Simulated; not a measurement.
# SbFe2Na3O6, r2SCAN: a self-consistent calculation at fixed positions

Program: an electronic-structure code (development build), plane waves with its own PAW datasets. The cell is strained, with displaced atoms. It was generated, and needn't be a real material.

## Input

Lengths are in Å, energies in eV and positions fractional. Keys for the starting density, mixing and convergence are left out.

```yaml
crystal:
  lattice:
    - [2.739589, 4.728786, 0.002597]
    - [2.761746, -4.74159, -0.00817]
    - [1.845001, -0.010557, -5.545325]
  atoms:
    - { symbol: Sb, position: [0.991569, 0.00789, 0.005423] }
    - { symbol: Fe, position: [0.648441, 0.322719, 0.007421] }
    - { symbol: Fe, position: [0.327444, 0.663814, 0.005308] }
    - { symbol: Na, position: [0.510488, 0.513057, 0.502628] }
    - { symbol: Na, position: [0.835415, 0.15706, 0.508302] }
    - { symbol: Na, position: [0.17116, 0.836111, 0.494477] }
    - { symbol: O, position: [0.615731, 0.91496, 0.219061] }
    - { symbol: O, position: [0.070393, 0.377469, 0.790697] }
    - { symbol: O, position: [0.372132, 0.054454, 0.802458] }
    - { symbol: O, position: [0.934865, 0.620665, 0.207645] }
    - { symbol: O, position: [0.735949, 0.7329, 0.797363] }
    - { symbol: O, position: [0.254708, 0.246418, 0.197981] }
kpoints:
  mp_grid: { grid: [4, 4, 3], shift: [0.0, 0.0, 0.5] }
magnetization:
  spin_polarized: false
scf:
  occupations: { method: fermi_dirac, width: 0.0206 }
  lower_state_search: "off"
hamiltonian:
  pseudopotentials: { kind: paw }
  xc: r2scan
basis:
  ecutwfc: 500
```

## Result

- Free energy: -23349.0093 eV per cell, -1945.7508 eV per atom (its zero depends on the PAW datasets)
- Energy extrapolated to zero smearing: -23349.0093 eV per cell
- Valence electrons: 110
- k-points at the start of the run: 26
- Spin: not polarised

Electrons near each atom are the smooth valence density's integral over a sphere (radii in Å: Sb 1.40, Fe 1.40, Na 1.40, O 0.95). The spheres may overlap, only waves up to 11 Å⁻¹ are summed, and the values aren't ionic charges.

| Atom | Electrons |
|---|---|
| Sb 1 | 13.55 |
| Fe 2 | 15.41 |
| Fe 3 | 15.42 |
| Na 4 | 8.43 |
| Na 5 | 8.38 |
| Na 6 | 8.38 |
| O 7 | 5.71 |
| O 8 | 5.69 |
| O 9 | 5.67 |
| O 10 | 5.66 |
| O 11 | 5.65 |
| O 12 | 5.71 |

Long-wave Fourier components of the smooth valence density, as its integral over the cell times exp(-iG·r), in electrons:

| h k l | d, Å | Re | Im |
|---|---|---|---|
| 0 0 1 | 5.543 | 25.9 | -1.39 |
| 1 -1 0 | 4.735 | 1.46 | 1.05 |
| 0 1 0 | 4.577 | 0.31 | 0.60 |
| 1 0 0 | 4.563 | -1.81 | -0.61 |
| 0 1 1 | 4.142 | -0.25 | -2.29 |
| 1 0 1 | 4.125 | -2.02 | -1.37 |
| 1 -1 -1 | 3.604 | -0.73 | -0.51 |
| 1 -1 1 | 3.596 | -2.38 | -0.45 |
| 0 1 -1 | 3.127 | -3.80 | -1.58 |
| 1 0 -1 | 3.125 | -3.69 | -1.60 |
| 0 0 2 | 2.772 | 27.3 | -2.01 |
| 0 1 2 | 2.732 | -4.30 | 0.11 |
| 1 0 2 | 2.726 | -3.58 | -0.75 |
| 1 1 1 | 2.715 | 9.81 | 2.45 |

This state isn't known to be the ground state.
